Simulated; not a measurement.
# CoIS3Mo2, PBE +U: a self-consistent calculation at fixed positions

Program: an electronic-structure code (development build), plane waves with its own PAW datasets. The cell is a crystal's, with a point defect. It was generated, and needn't be a real material.

## Input

Lengths are in Å, energies in eV and positions fractional. Keys for the starting density, mixing and convergence are left out.

```yaml
crystal:
  lattice:
    - [-0.026216, 3.467489, 0.019609]
    - [3.874172, -1.732413, 5.778854]
    - [2.815929, -0.053695, -5.671799]
  atoms:
    - { symbol: Co, position: [0.017461, 0.986158, 0.015586], spin: 3.0 }
    - { symbol: I, position: [0.392041, 0.705809, 0.997057] }
    - { symbol: S, position: [0.634303, 0.285803, 0.01181] }
    - { symbol: S, position: [0.10177, 0.232642, 0.476852] }
    - { symbol: S, position: [0.861826, 0.787708, 0.53133] }
    - { symbol: Mo, position: [0.290939, 0.500199, 0.281494], spin: -2.0 }
    - { symbol: Mo, position: [0.74911, 0.501835, 0.703211], spin: 2.0 }
kpoints:
  mp_grid: { grid: [5, 3, 4], shift: [0.0, 0.5, 0.0] }
magnetization:
  spin_polarized: true
scf:
  occupations: { method: gaussian, width: 0.1618 }
  lower_state_search: "off"
hamiltonian:
  pseudopotentials: { kind: paw }
  xc: pbe
  hubbard:
    projectors: all-electron-ortho-atomic
    sites:
      - { species: Co, l: d, u: 1.83, j: 0.53 }
      - { species: Mo, l: d, u: 1.95, j: 0.46 }
total_charge: -1
basis:
  ecutwfc: 420
```

## Result

- Free energy: -25239.8401 eV per cell, -3605.6914 eV per atom (its zero depends on the PAW datasets)
- Energy extrapolated to zero smearing: -25239.8315 eV per cell
- Valence electrons: 81
- k-points at the start of the run: 31
- Spin: collinear
- Total spin moment of the cell: about 1.0 μB

Electrons near each atom are the smooth valence density's integral over a sphere (radii in Å: Co 1.39, I 1.40, S 1.32, Mo 1.40). The spheres may overlap, only waves up to 11 Å⁻¹ are summed, and the values aren't ionic charges. The spin moments are the program's own, from other spheres that don't overlap.

| Atom | Electrons | Spin moment, μB |
|---|---|---|
| Co 1 | 16.46 | 1.73 |
| I 2 | 15.68 | 0.04 |
| S 3 | 5.57 | -0.01 |
| S 4 | 5.50 | 0.05 |
| S 5 | 5.44 | -0.03 |
| Mo 6 | 12.86 | -1.23 |
| Mo 7 | 13.15 | 0.73 |

Long-wave Fourier components of the smooth valence density, as its integral over the cell times exp(-iG·r), in electrons:

| h k l | d, Å | Re | Im |
|---|---|---|---|
| 0 1 0 | 6.032 | -11.6 | 10.6 |
| 0 1 -1 | 5.720 | 16.6 | 11.7 |
| 0 0 1 | 5.489 | 19.2 | -1.55 |
| 0 2 -1 | 3.473 | 2.04 | -1.39 |
| 1 -1 0 | 3.340 | 14.1 | 5.48 |
| 1 0 0 | 3.324 | 4.74 | -5.11 |
| 0 1 1 | 3.319 | 11.0 | 7.70 |
| 0 1 -2 | 3.162 | 23.0 | 9.55 |
| 1 0 -1 | 3.062 | 14.9 | -7.69 |
| 1 -1 1 | 3.018 | 17.1 | 1.95 |
| 0 2 0 | 3.016 | 12.1 | -1.59 |
| 0 2 -2 | 2.860 | -17.0 | 2.33 |
| 1 1 -1 | 2.749 | 10.7 | -0.52 |
| 0 0 2 | 2.745 | 15.1 | -3.72 |

This state isn't known to be the ground state.
